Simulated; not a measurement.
# S6PdTa2, PBE: a self-consistent calculation at fixed positions

Program: an electronic-structure code (development build), plane waves with its own PAW datasets. The cell is strained, with displaced atoms. It was generated, and needn't be a real material.

## Input

Lengths are in Å, energies in eV and positions fractional. Keys for the starting density, mixing and convergence are left out.

```yaml
crystal:
  lattice:
    - [-0.006196, 3.36496, 0.008125]
    - [6.019811, -1.69364, 0.006027]
    - [-1.62398, 1.663143, -9.220229]
  atoms:
    - { symbol: S, position: [0.984453, 0.789576, 0.740462] }
    - { symbol: S, position: [0.062164, 0.217979, 0.259348] }
    - { symbol: Pd, position: [0.068079, 0.984404, 0.994257] }
    - { symbol: S, position: [0.716869, 0.661025, 0.138298] }
    - { symbol: S, position: [0.177792, 0.262225, 0.869266] }
    - { symbol: Ta, position: [0.316459, 0.905237, 0.289039] }
    - { symbol: Ta, position: [0.697484, 0.065079, 0.724813] }
    - { symbol: S, position: [0.375385, 0.270681, 0.533208] }
    - { symbol: S, position: [0.623899, 0.77378, 0.449655] }
kpoints:
  mp_grid: { grid: [6, 3, 2], shift: [0.5, 0.5, 0.0] }
magnetization:
  spin_polarized: false
scf:
  occupations: { method: fermi_dirac }
  lower_state_search: "off"
hamiltonian:
  pseudopotentials: { kind: paw }
  xc: pbe
basis:
  ecutwfc: 420
```

## Result

- Free energy: -32254.6371 eV per cell, -3583.8486 eV per atom (its zero depends on the PAW datasets)
- Energy extrapolated to zero smearing: -32254.6050 eV per cell
- Valence electrons: 80
- k-points at the start of the run: 18
- Spin: not polarised

Electrons near each atom are the smooth valence density's integral over a sphere (radii in Å: S 1.32, Pd 1.40, Ta 1.40). The spheres may overlap, only waves up to 11 Å⁻¹ are summed, and the values aren't ionic charges.

| Atom | Electrons |
|---|---|
| S 1 | 5.51 |
| S 2 | 5.25 |
| Pd 3 | 17.31 |
| S 4 | 5.35 |
| S 5 | 5.70 |
| Ta 6 | 11.19 |
| Ta 7 | 11.38 |
| S 8 | 5.07 |
| S 9 | 5.38 |

Long-wave Fourier components of the smooth valence density, as its integral over the cell times exp(-iG·r), in electrons:

| h k l | d, Å | Re | Im |
|---|---|---|---|
| 0 0 1 | 9.222 | 8.31 | 0.06 |
| 0 1 0 | 5.924 | 33.5 | 2.48 |
| 0 1 -1 | 5.435 | 0.68 | -2.80 |
| 0 1 1 | 4.630 | 18.1 | 3.20 |
| 0 0 2 | 4.611 | -4.47 | 3.38 |
| 0 1 -2 | 3.992 | -1.77 | -4.39 |
| 0 1 2 | 3.365 | -0.05 | 3.38 |
| 1 -1 1 | 3.216 | 8.07 | -5.56 |
| 1 0 0 | 3.213 | 8.15 | -5.35 |
| 1 -1 0 | 3.169 | 11.7 | -3.83 |
| 1 0 1 | 3.157 | 7.39 | -1.61 |
| 0 0 3 | 3.074 | 12.0 | -0.06 |
| 0 2 -1 | 2.976 | 6.31 | -3.00 |
| 0 2 0 | 2.962 | 5.03 | 3.15 |

This state isn't known to be the ground state.
